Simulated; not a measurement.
# Sb8Co4, LDA with spin-orbit coupling: a self-consistent calculation at fixed positions

Program: an electronic-structure code (development build), plane waves with its own PAW datasets. The cell is a known structure type with other elements put in, at an estimated volume. It was generated, and needn't be a real material.

## Input

Lengths are in Å, energies in eV and positions fractional. Keys for the starting density, mixing and convergence are left out.

```yaml
crystal:
  lattice:
    - [-4.855547, 0.0, 2.727824]
    - [0.0, 0.0, 5.455648]
    - [0.0, 9.216347, 2.727824]
  atoms:
    - { symbol: Sb, position: [0.75, 0.5369, 0.4262] }
    - { symbol: Sb, position: [0.75, 0.7131, 0.0738] }
    - { symbol: Sb, position: [0.25, 0.4631, 0.5738] }
    - { symbol: Sb, position: [0.25, 0.2869, 0.9262] }
    - { symbol: Sb, position: [0.0702, 0.9649, 0.25] }
    - { symbol: Sb, position: [0.4298, 0.2851, 0.25] }
    - { symbol: Sb, position: [0.9298, 0.0351, 0.75] }
    - { symbol: Sb, position: [0.5702, 0.7149, 0.75] }
    - { symbol: Co, position: [0.75, 0.2529, 0.9942] }
    - { symbol: Co, position: [0.75, 0.9971, 0.5058] }
    - { symbol: Co, position: [0.25, 0.7471, 0.0058] }
    - { symbol: Co, position: [0.25, 0.0029, 0.4942] }
kpoints:
  mp_grid: { grid: [4, 4, 2], shift: [0.0, 0.0, 0.5] }
magnetization:
  noncollinear: true
  spin_orbit: true
scf:
  occupations: { method: cold, width: 0.0885 }
hamiltonian:
  pseudopotentials: { kind: paw_fr }
  xc: lda
basis:
  ecutwfc: 420
```

## Result

- Free energy: -70954.8700 eV per cell, -5912.9058 eV per atom (its zero depends on the PAW datasets)
- Energy extrapolated to zero smearing: -70954.8710 eV per cell
- Valence electrons: 188
- k-points at the start of the run: 10
- Spin: spinor wavefunctions, with every site's spin moment under 0.01 μB

Electrons near each atom are the smooth valence density's integral over a sphere (radii in Å: Sb 1.40, Co 1.39). The spheres may overlap, only waves up to 11 Å⁻¹ are summed, and the values aren't ionic charges.

| Atom | Electrons |
|---|---|
| Sb 1 | 13.06 |
| Sb 2 | 13.06 |
| Sb 3 | 13.06 |
| Sb 4 | 13.06 |
| Sb 5 | 13.07 |
| Sb 6 | 13.07 |
| Sb 7 | 13.07 |
| Sb 8 | 13.07 |
| Co 9 | 16.57 |
| Co 10 | 16.57 |
| Co 11 | 16.57 |
| Co 12 | 16.57 |

Long-wave Fourier components of the smooth valence density, as the integral over the cell of the density times exp(-iG·r), in electrons:

| h k l | d, Å | Re | Im |
|---|---|---|---|
| 0 0 2 | 4.608 | 40.6 | 0.00 |
| 0 1 0 | 4.606 | 18.8 | 0.00 |
| 0 1 1 | 4.606 | -18.8 | 0.00 |
| 1 1 0 | 4.606 | 18.8 | 0.00 |
| 1 1 1 | 4.606 | 18.8 | 0.00 |
| 1 0 1 | 4.296 | -1.18 | 0.00 |
| 1 0 -1 | 4.296 | 1.18 | 0.00 |
| 0 1 2 | 3.761 | 11.0 | 0.00 |
| 0 1 -1 | 3.761 | -11.0 | 0.00 |
| 1 1 2 | 3.761 | 11.0 | 0.00 |
| 1 1 -1 | 3.761 | 11.0 | 0.00 |
| 0 1 3 | 2.914 | 13.3 | 0.00 |
| 0 1 -2 | 2.914 | -13.3 | 0.00 |
| 1 1 3 | 2.914 | -13.3 | 0.00 |

This state isn't known to be the ground state.
